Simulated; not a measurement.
# NiSb, a composed functional: a self-consistent calculation at fixed positions

Program: an electronic-structure code (development build), plane waves with its own PAW datasets. The cell is a known structure type with other elements put in, at an estimated volume. It was generated, and needn't be a real material.

## Input

Lengths are in Å, energies in eV and positions fractional. Keys for the starting density, mixing and convergence are left out.

```yaml
crystal:
  lattice:
    - [0.0, 2.97517385, 2.97517385]
    - [2.97517385, 0.0, 2.97517385]
    - [2.97517385, 2.97517385, 0.0]
  atoms:
    - { symbol: Ni, position: [0.75, 0.75, 0.75], spin: 2.0 }
    - { symbol: Sb, position: [0.0, 0.0, 0.0] }
kpoints:
  mp_grid: { grid: [5, 5, 5], shift: [0, 0, 0] }
magnetization:
  spin_polarized: true
scf:
  occupations: { method: fermi_dirac, width: 0.0116 }
hamiltonian:
  pseudopotentials: { kind: paw }
  xc:
    exchange: pbe
    correlation: pbe
    exx: { coeff: 0.179, omega: 0.152 }
basis:
  ecutwfc: 420
```

## Result

- Free energy: -12324.9921 eV per cell, -6162.4960 eV per atom (its zero depends on the PAW datasets)
- Energy extrapolated to zero smearing: -12324.9919 eV per cell
- Valence electrons: 33
- k-points at the start of the run: 10
- Spin: collinear
- Total spin moment of the cell: about 0.7 μB

Electrons near each atom are the smooth valence density's integral over a sphere (radii in Å: Ni 1.38, Sb 1.40). The spheres may overlap, only waves up to 11 Å⁻¹ are summed, and the values aren't ionic charges. The spin moments are the program's own, from other spheres that don't overlap.

| Atom | Electrons | Spin moment, μB |
|---|---|---|
| Ni 1 | 17.60 | 0.42 |
| Sb 2 | 13.09 | 0.06 |

Long-wave Fourier components of the smooth valence density, as its integral over the cell times exp(-iG·r), in electrons:

| h k l | d, Å | Re | Im |
|---|---|---|---|
| 0 0 1 | 3.435 | 9.76 | 14.4 |
| 0 1 0 | 3.435 | 9.76 | 14.4 |
| 1 0 0 | 3.435 | 9.76 | 14.4 |
| 1 1 1 | 3.435 | 9.76 | -14.4 |
| 0 1 1 | 2.975 | -4.80 | 0.00 |
| 1 0 1 | 2.975 | -4.80 | 0.00 |
| 1 1 0 | 2.975 | -4.80 | 0.00 |
| 0 1 -1 | 2.104 | 17.2 | 0.00 |
| 1 0 -1 | 2.104 | 17.2 | 0.00 |
| 1 1 2 | 2.104 | 17.2 | 0.00 |
| 1 2 1 | 2.104 | 17.2 | 0.00 |
| 1 -1 0 | 2.104 | 17.2 | 0.00 |
| 2 1 1 | 2.104 | 17.2 | 0.00 |
| 0 1 2 | 1.794 | 5.08 | -9.53 |

This state isn't known to be the ground state.
